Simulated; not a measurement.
# S4Sb2Bi2, a composed functional: a self-consistent calculation at fixed positions

Program: an electronic-structure code (development build), plane waves with its own PAW datasets. The cell is a known structure type with other elements put in, at an estimated volume. It was generated, and needn't be a real material.

## Input

Lengths are in Å, energies in eV and positions fractional. Keys for the starting density, mixing and convergence are left out.

```yaml
crystal:
  lattice:
    - [4.136207, 0.0, 0.0]
    - [0.0, 4.452855, 0.0]
    - [0.0, 0.0, 11.874279]
  atoms:
    - { symbol: S, position: [0.0, 0.5, 0.272] }
    - { symbol: S, position: [0.5, 0.5, 0.772] }
    - { symbol: S, position: [0.0, 0.5, 0.728] }
    - { symbol: S, position: [0.5, 0.5, 0.228] }
    - { symbol: Sb, position: [0.0, 0.0, 0.0] }
    - { symbol: Sb, position: [0.5, 0.0, 0.5] }
    - { symbol: Bi, position: [0.5, 0.5, 0.0] }
    - { symbol: Bi, position: [0.0, 0.5, 0.5] }
kpoints:
  mp_grid: { grid: [4, 4, 2], shift: [0.0, 0.0, 0.5] }
magnetization:
  spin_polarized: false
scf:
  occupations: { method: fermi_dirac }
  lower_state_search: "off"
hamiltonian:
  pseudopotentials: { kind: paw }
  xc:
    exchange: { pbe: { weight: 1.0, kappa: 0.89, mu: 0.1196 } }
    correlation: pbe
basis:
  ecutwfc: 420
```

## Result

- Free energy: -40752.5189 eV per cell, -5094.0649 eV per atom (its zero depends on the PAW datasets)
- Energy extrapolated to zero smearing: -40752.3936 eV per cell
- Valence electrons: 84
- k-points at the start of the run: 9
- Spin: not polarised

Electrons near each atom are the smooth valence density's integral over a sphere (radii in Å: S 1.32, Sb 1.40, Bi 1.40). The spheres may overlap, only waves up to 11 Å⁻¹ are summed, and the values aren't ionic charges.

| Atom | Electrons |
|---|---|
| S 1 | 5.44 |
| S 2 | 5.44 |
| S 3 | 5.44 |
| S 4 | 5.44 |
| Sb 5 | 13.01 |
| Sb 6 | 13.01 |
| Bi 7 | 12.81 |
| Bi 8 | 12.81 |

Long-wave Fourier components of the smooth valence density, as its integral over the cell times exp(-iG·r), in electrons:

| h k l | d, Å | Re | Im |
|---|---|---|---|
| 0 0 2 | 5.937 | 31.6 | 0.00 |
| 0 1 0 | 4.453 | -14.7 | 0.00 |
| 1 0 1 | 3.906 | -0.54 | 0.00 |
| 1 0 -1 | 3.906 | -0.54 | 0.00 |
| 0 1 2 | 3.562 | 14.0 | 0.00 |
| 0 1 -2 | 3.562 | 14.0 | 0.00 |
| 0 0 4 | 2.969 | 41.5 | 0.00 |
| 1 1 1 | 2.936 | 34.0 | 0.00 |
| 1 1 -1 | 2.936 | 34.0 | 0.00 |
| 1 -1 1 | 2.936 | 34.0 | 0.00 |
| 1 -1 -1 | 2.936 | 34.0 | 0.00 |
| 1 0 3 | 2.860 | 5.96 | 0.00 |
| 1 0 -3 | 2.860 | 5.96 | 0.00 |
| 0 1 4 | 2.470 | -3.14 | 0.00 |

This state isn't known to be the ground state.
